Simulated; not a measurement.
# MgAu, a composed functional: a self-consistent calculation at fixed positions

Program: an electronic-structure code (development build), plane waves with its own PAW datasets. The cell is a known structure type with other elements put in, at an estimated volume. It was generated, and needn't be a real material.

## Input

Lengths are in Å, energies in eV and positions fractional. Keys for the starting density, mixing and convergence are left out.

```yaml
crystal:
  lattice:
    - [3.264293, 0.0, 0.0]
    - [0.0, 3.264293, 0.0]
    - [0.0, 0.0, 3.264293]
  atoms:
    - { symbol: Mg, position: [0.0, 0.0, 0.0] }
    - { symbol: Au, position: [0.5, 0.5, 0.5] }
kpoints:
  mp_grid: { grid: [6, 6, 6], shift: [0.5, 0.5, 0.5] }
magnetization:
  spin_polarized: false
scf:
  occupations: { method: methfessel_paxton, width: 0.0819 }
  lower_state_search: "off"
hamiltonian:
  pseudopotentials: { kind: paw }
  xc: { exchange: { b88: 0.77, pbe: 0.23 }, correlation: pbe }
basis:
  ecutwfc: 420
```

## Result

- Free energy: -15107.8060 eV per cell, -7553.9030 eV per atom (its zero depends on the PAW datasets)
- Energy extrapolated to zero smearing: -15107.8053 eV per cell
- Valence electrons: 29
- k-points at the start of the run: 10
- Spin: not polarised

Electrons near each atom are the smooth valence density's integral over a sphere (radii in Å: Mg 1.40, Au 1.40). The spheres may overlap, only waves up to 11 Å⁻¹ are summed, and the values aren't ionic charges.

| Atom | Electrons |
|---|---|
| Mg 1 | 9.08 |
| Au 2 | 17.91 |

Long-wave Fourier components of the smooth valence density, as its integral over the cell times exp(-iG·r), in electrons:

| h k l | d, Å | Re | Im |
|---|---|---|---|
| 0 0 1 | 3.264 | -5.21 | 0.00 |
| 0 1 0 | 3.264 | -5.21 | 0.00 |
| 1 0 0 | 3.264 | -5.21 | 0.00 |
| 0 1 1 | 2.308 | 14.9 | 0.00 |
| 0 1 -1 | 2.308 | 14.9 | 0.00 |
| 1 0 1 | 2.308 | 14.9 | 0.00 |
| 1 0 -1 | 2.308 | 14.9 | 0.00 |
| 1 1 0 | 2.308 | 14.9 | 0.00 |
| 1 -1 0 | 2.308 | 14.9 | 0.00 |
| 1 1 1 | 1.885 | -0.76 | 0.00 |
| 1 1 -1 | 1.885 | -0.76 | 0.00 |
| 1 -1 1 | 1.885 | -0.76 | 0.00 |
| 1 -1 -1 | 1.885 | -0.76 | 0.00 |
| 0 0 2 | 1.632 | 9.65 | 0.00 |

This state isn't known to be the ground state.
